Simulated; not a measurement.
# SeBi2O2, PBE: a self-consistent calculation at fixed positions

Program: an electronic-structure code (development build), plane waves with its own PAW datasets. The cell is a known structure type with other elements put in, at an estimated volume, with no exact symmetry. It was generated, and needn't be a real material. It carries a charge of +1 e.

## Input

Lengths are in Å, energies in eV and positions fractional. Keys for the starting density, mixing and convergence are left out.

```yaml
crystal:
  lattice:
    - [0.09338596, 4.04855877, -0.11917378]
    - [3.96281376, 0.09338596, 0.05376906]
    - [1.94371622, 2.25800285, -6.67807154]
  atoms:
    - { symbol: Se, position: [0.009119, 0.994584, 0.002415], spin: 0.2 }
    - { symbol: Bi, position: [0.365327, 0.339358, 0.287881], spin: 0.2 }
    - { symbol: Bi, position: [0.635613, 0.645114, 0.711603], spin: 0.2 }
    - { symbol: O, position: [0.501792, 0.994067, 0.001343], spin: 0.2 }
    - { symbol: O, position: [0.996181, 0.496517, 0.993981], spin: 0.2 }
kpoints:
  mp_grid: { grid: [5, 5, 3], shift: [0.0, 0.5, 0.0] }
magnetization:
  spin_polarized: true
scf:
  occupations: { method: fermi_dirac, width: 0.0537 }
hamiltonian:
  pseudopotentials: { kind: paw }
  xc: pbe
basis:
  ecutwfc: 420
total_charge: 1.0
```

## Result

- Free energy: -31401.3001 eV per cell, -6280.2600 eV per atom (its zero depends on the PAW datasets)
- Energy extrapolated to zero smearing: -31401.2863 eV per cell
- Valence electrons: 57
- k-points at the start of the run: 38
- Spin: collinear, with every site's spin moment under 0.01 μB

Electrons near each atom are the smooth valence density's integral over a sphere (radii in Å: Se 1.40, Bi 1.40, O 0.95). The spheres may overlap, only waves up to 11 Å⁻¹ are summed, and the values aren't ionic charges.

| Atom | Electrons |
|---|---|
| Se 1 | 15.18 |
| Bi 2 | 12.40 |
| Bi 3 | 12.39 |
| O 4 | 5.56 |
| O 5 | 5.60 |

Long-wave Fourier components of the smooth valence density, as the integral over the cell of the density times exp(-iG·r), in electrons:

| h k l | d, Å | Re | Im |
|---|---|---|---|
| 0 0 1 | 6.635 | 19.7 | -0.06 |
| 1 0 1 | 3.929 | 1.08 | -0.46 |
| 0 1 0 | 3.823 | 1.20 | -0.04 |
| 1 0 0 | 3.804 | -0.54 | -0.48 |
| 0 1 1 | 3.764 | -0.43 | -0.55 |
| 0 0 2 | 3.317 | 5.26 | -0.11 |
| 1 0 2 | 3.074 | 25.6 | -0.36 |
| 0 1 -1 | 2.992 | 25.0 | 1.48 |
| 0 1 2 | 2.909 | 23.8 | 0.40 |
| 1 0 -1 | 2.900 | 23.7 | -0.54 |
| 1 1 1 | 2.897 | 16.9 | -0.13 |
| 1 -1 0 | 2.762 | 15.9 | -1.47 |
| 1 1 2 | 2.676 | -1.40 | -1.22 |
| 1 1 0 | 2.635 | -1.36 | -0.65 |

This state isn't known to be the ground state.
